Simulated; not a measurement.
# Pt3BLu, a composed functional: a self-consistent calculation at fixed positions

Program: an electronic-structure code (development build), plane waves with its own PAW datasets. The cell is a known structure type with other elements put in, then strained and with its atoms displaced. It was generated, and needn't be a real material.

## Input

Lengths are in Å, energies in eV and positions fractional. Keys for the starting density, mixing and convergence are left out.

```yaml
crystal:
  lattice:
    - [4.10282, 0.007185, -0.001624]
    - [0.007185, 4.091991, 0.001343]
    - [-0.001624, 0.001343, 4.084109]
  atoms:
    - { symbol: Pt, position: [0.981934, 0.521923, 0.492805] }
    - { symbol: Pt, position: [0.468486, 0.969632, 0.51109] }
    - { symbol: Pt, position: [0.495951, 0.482388, 0.006259] }
    - { symbol: B, position: [0.527203, 0.469398, 0.488392] }
    - { symbol: Lu, position: [0.018956, 0.985522, 0.983214] }
kpoints:
  mp_grid: { grid: [5, 5, 5], shift: [0.0, 0.0, 0.0] }
magnetization:
  spin_polarized: false
scf:
  occupations: { method: tetrahedron }
  lower_state_search: "off"
hamiltonian:
  pseudopotentials: { kind: paw }
  xc: { exchange: r2scan, correlation: pbe }
basis:
  ecutwfc: 500
```

## Result

- Free energy: -52505.0244 eV per cell, -10501.0049 eV per atom (its zero depends on the PAW datasets)
- Valence electrons: 82
- k-points at the start of the run: 63
- Spin: not polarised

Electrons near each atom are the smooth valence density's integral over a sphere (radii in Å: Pt 1.40, B 1.15, Lu 1.40). The spheres may overlap, only waves up to 11 Å⁻¹ are summed, and the values aren't ionic charges.

| Atom | Electrons |
|---|---|
| Pt 1 | 17.57 |
| Pt 2 | 17.53 |
| Pt 3 | 17.50 |
| B 4 | 4.06 |
| Lu 5 | 23.12 |

Long-wave Fourier components of the smooth valence density, as its integral over the cell times exp(-iG·r), in electrons:

| h k l | d, Å | Re | Im |
|---|---|---|---|
| 1 0 0 | 4.103 | 4.48 | -3.53 |
| 0 1 0 | 4.092 | 4.34 | 4.40 |
| 0 0 1 | 4.084 | 4.33 | 1.76 |
| 1 1 0 | 2.902 | 8.25 | -2.80 |
| 1 0 -1 | 2.896 | 6.74 | -2.75 |
| 1 0 1 | 2.893 | 7.59 | -0.57 |
| 1 -1 0 | 2.892 | 7.38 | -7.71 |
| 0 1 1 | 2.892 | 7.23 | 0.67 |
| 0 1 -1 | 2.890 | 7.83 | -6.33 |
| 1 1 -1 | 2.366 | 37.5 | 2.73 |
| 1 1 1 | 2.366 | 38.1 | 4.66 |
| 1 -1 -1 | 2.361 | 37.7 | -2.11 |
| 1 -1 1 | 2.359 | 38.0 | -0.36 |
| 2 0 0 | 2.051 | 32.4 | 1.18 |

This state isn't known to be the ground state.
